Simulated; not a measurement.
# Bi4Au2, r2SCAN with spin-orbit coupling: a self-consistent calculation at fixed positions

Program: an electronic-structure code (development build), plane waves with its own PAW datasets. The cell is a known structure type with other elements put in, then strained and with its atoms displaced. It was generated, and needn't be a real material.

## Input

Lengths are in Å, energies in eV and positions fractional. Keys for the starting density, mixing and convergence are left out.

```yaml
crystal:
  lattice:
    - [0.003314, 0.034687, 5.7271]
    - [3.73036, -3.725291, 2.843233]
    - [3.699546, 3.69779, -2.838942]
  atoms:
    - { symbol: Bi, position: [0.694976, 0.484235, 0.811331] }
    - { symbol: Bi, position: [0.166327, 0.17233, 0.52639] }
    - { symbol: Bi, position: [0.333681, 0.51741, 0.170459] }
    - { symbol: Bi, position: [0.842947, 0.785448, 0.454973] }
    - { symbol: Au, position: [0.258408, 0.013743, 0.983542] }
    - { symbol: Au, position: [0.75639, 0.012109, 0.993548] }
kpoints:
  mp_grid: { grid: [4, 4, 4], shift: [0.5, 0.0, 0.0] }
magnetization:
  noncollinear: true
  spin_orbit: true
scf:
  occupations: { method: cold, width: 0.2805 }
hamiltonian:
  pseudopotentials: { kind: paw_fr }
  xc: r2scan
basis:
  ecutwfc: 500
```

## Result

- Free energy: -75785.6745 eV per cell, -12630.9458 eV per atom (its zero depends on the PAW datasets)
- Energy extrapolated to zero smearing: -75785.6722 eV per cell
- Valence electrons: 98
- k-points at the start of the run: 32
- Spin: spinor wavefunctions, with every site's spin moment under 0.01 μB

Electrons near each atom are the smooth valence density's integral over a sphere (radii in Å: Bi 1.40, Au 1.40). The spheres may overlap, only waves up to 11 Å⁻¹ are summed, and the values aren't ionic charges.

| Atom | Electrons |
|---|---|
| Bi 1 | 12.81 |
| Bi 2 | 12.83 |
| Bi 3 | 12.80 |
| Bi 4 | 12.80 |
| Au 5 | 17.86 |
| Au 6 | 17.83 |

Long-wave Fourier components of the smooth valence density, as its integral over the cell times exp(-iG·r), in electrons:

| h k l | d, Å | Re | Im |
|---|---|---|---|
| 0 1 0 | 5.283 | 16.7 | -1.40 |
| 0 0 1 | 5.244 | 19.1 | 1.54 |
| 1 0 0 | 4.569 | 2.16 | 0.51 |
| 1 1 0 | 4.538 | -2.51 | -2.41 |
| 1 0 -1 | 4.533 | -2.64 | -0.56 |
| 1 1 -1 | 4.516 | -4.03 | 2.52 |
| 0 1 -1 | 3.729 | 6.70 | -4.36 |
| 0 1 1 | 3.715 | 18.6 | -1.06 |
| 1 -1 0 | 2.900 | 19.6 | -2.82 |
| 1 0 1 | 2.888 | -19.5 | 0.37 |
| 1 -1 -1 | 2.887 | -25.0 | 4.57 |
| 1 1 1 | 2.877 | 27.0 | 1.30 |
| 1 2 0 | 2.877 | -23.4 | -2.36 |
| 1 2 -1 | 2.874 | 20.7 | 1.84 |

This state isn't known to be the ground state.
